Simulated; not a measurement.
# Cu2O2, PBE0: a self-consistent calculation at fixed positions

Program: an electronic-structure code (development build), plane waves with its own PAW datasets. The cell is strained, with displaced atoms. It was generated, and needn't be a real material.

## Input

Lengths are in Å, energies in eV and positions fractional. Keys for the starting density, mixing and convergence are left out.

```yaml
crystal:
  lattice:
    - [2.36849, 1.750054, 0.010458]
    - [2.37308, -1.756334, 0.006095]
    - [0.842657, -0.007587, -5.127134]
  atoms:
    - { symbol: Cu, position: [0.440767, 0.063041, 0.956236], spin: 1.0 }
    - { symbol: Cu, position: [0.949803, 0.671453, 0.474007], spin: 1.0 }
    - { symbol: O, position: [0.401122, 0.528669, 0.761093] }
    - { symbol: O, position: [0.676375, 0.381876, 0.257744] }
kpoints:
  mp_grid: { grid: [6, 6, 4], shift: [0, 0, 0] }
magnetization:
  spin_polarized: true
scf:
  occupations: { method: fermi_dirac }
hamiltonian:
  pseudopotentials: { kind: paw }
  xc: pbe0
basis:
  ecutwfc: 420
```

## Result

- Free energy: -14378.5968 eV per cell, -3594.6492 eV per atom (its zero depends on the PAW datasets)
- Energy extrapolated to zero smearing: -14378.5968 eV per cell
- Valence electrons: 50
- k-points at the start of the run: 76
- Spin: collinear
- Total spin moment of the cell: about 0.0 μB

Electrons near each atom are the smooth valence density's integral over a sphere (radii in Å: Cu 1.40, O 0.95). The spheres may overlap, only waves up to 11 Å⁻¹ are summed, and the values aren't ionic charges. The spin moments are the program's own, from other spheres that don't overlap.

| Atom | Electrons | Spin moment, μB |
|---|---|---|
| Cu 1 | 19.44 | 0.62 |
| Cu 2 | 18.59 | -0.69 |
| O 3 | 5.92 | 0.05 |
| O 4 | 5.64 | -0.08 |

Long-wave Fourier components of the smooth valence density, as its integral over the cell times exp(-iG·r), in electrons:

| h k l | d, Å | Re | Im |
|---|---|---|---|
| 0 0 1 | 5.130 | -0.31 | 1.82 |
| 0 1 0 | 2.809 | -1.17 | 4.74 |
| 1 0 0 | 2.804 | -5.09 | 0.63 |
| 0 1 1 | 2.572 | 17.9 | -13.0 |
| 0 0 2 | 2.565 | 16.1 | 12.3 |
| 1 0 1 | 2.562 | -16.7 | -16.0 |
| 1 0 -1 | 2.369 | -30.9 | -2.10 |
| 0 1 -1 | 2.369 | 17.2 | -18.9 |
| 1 1 0 | 2.341 | -15.2 | 9.37 |
| 1 1 1 | 2.270 | -4.45 | -10.1 |
| 1 1 -1 | 2.012 | -1.62 | -5.59 |
| 0 1 2 | 1.993 | 8.12 | 10.4 |
| 1 0 2 | 1.987 | 6.00 | -3.65 |
| 1 1 2 | 1.884 | -24.4 | -0.46 |

This state isn't known to be the ground state.
